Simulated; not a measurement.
# Ni2Ho2, PBE +U: a self-consistent calculation at fixed positions

Program: an electronic-structure code (development build), plane waves with its own PAW datasets. The cell is a known structure type with other elements put in, at an estimated volume. It was generated, and needn't be a real material.

## Input

Lengths are in Å, energies in eV and positions fractional. Keys for the starting density, mixing and convergence are left out.

```yaml
crystal:
  lattice:
    - [3.619912, 0.0, 0.0]
    - [1.809956, -5.503529, 0.0]
    - [0.0, 0.0, -4.542613]
  atoms:
    - { symbol: Ni, position: [0.0817, 0.8366, 0.75] }
    - { symbol: Ni, position: [0.9183, 0.1634, 0.25] }
    - { symbol: Ho, position: [0.3609, 0.2782, 0.75] }
    - { symbol: Ho, position: [0.6391, 0.7218, 0.25] }
kpoints:
  mp_grid: { grid: [5, 3, 4], shift: [0.0, 0.5, 0.0] }
magnetization:
  spin_polarized: false
scf:
  occupations: { method: gaussian, width: 0.0112 }
hamiltonian:
  pseudopotentials: { kind: paw }
  xc: pbe
  hubbard:
    projectors: all-electron-ortho-atomic
    sites: [{ species: Ni, l: d, u_eff: 3.21 }]
basis:
  ecutwfc: 420
```

## Result

- Free energy: -34310.2736 eV per cell, -8577.5684 eV per atom (its zero depends on the PAW datasets)
- Energy extrapolated to zero smearing: -34310.2692 eV per cell
- Valence electrons: 78
- k-points at the start of the run: 24
- Spin: not polarised

Electrons near each atom are the smooth valence density's integral over a sphere (radii in Å: Ni 1.38, Ho 1.40). The spheres may overlap, only waves up to 11 Å⁻¹ are summed, and the values aren't ionic charges.

| Atom | Electrons |
|---|---|
| Ni 1 | 17.41 |
| Ni 2 | 17.41 |
| Ho 3 | 18.88 |
| Ho 4 | 18.88 |

Eigenvalues of the Hubbard occupation matrices (for one spin):

- Ni 1 3d: 0.87 0.87 0.91 0.92 0.94
- Ni 2 3d: 0.87 0.87 0.91 0.92 0.94

Long-wave Fourier components of the smooth valence density, as the integral over the cell of the density times exp(-iG·r), in electrons:

| h k l | d, Å | Re | Im |
|---|---|---|---|
| 0 1 0 | 5.503 | 10.8 | 0.00 |
| 0 1 1 | 3.503 | 4.26 | 0.00 |
| 0 1 -1 | 3.503 | -4.26 | 0.00 |
| 1 0 0 | 3.439 | 6.38 | 0.00 |
| 1 1 0 | 3.439 | 6.38 | 0.00 |
| 0 2 0 | 2.752 | -36.2 | 0.00 |
| 1 0 1 | 2.742 | 32.4 | 0.00 |
| 1 0 -1 | 2.742 | -32.4 | 0.00 |
| 1 1 1 | 2.742 | -32.4 | 0.00 |
| 1 1 -1 | 2.742 | 32.4 | 0.00 |
| 1 2 0 | 2.577 | 21.8 | 0.00 |
| 1 -1 0 | 2.577 | 21.8 | 0.00 |
| 0 2 1 | 2.354 | -28.8 | 0.00 |
| 0 2 -1 | 2.354 | 28.8 | 0.00 |

This state isn't known to be the ground state. Spin polarisation was switched off, and a magnetic state may lie much lower.
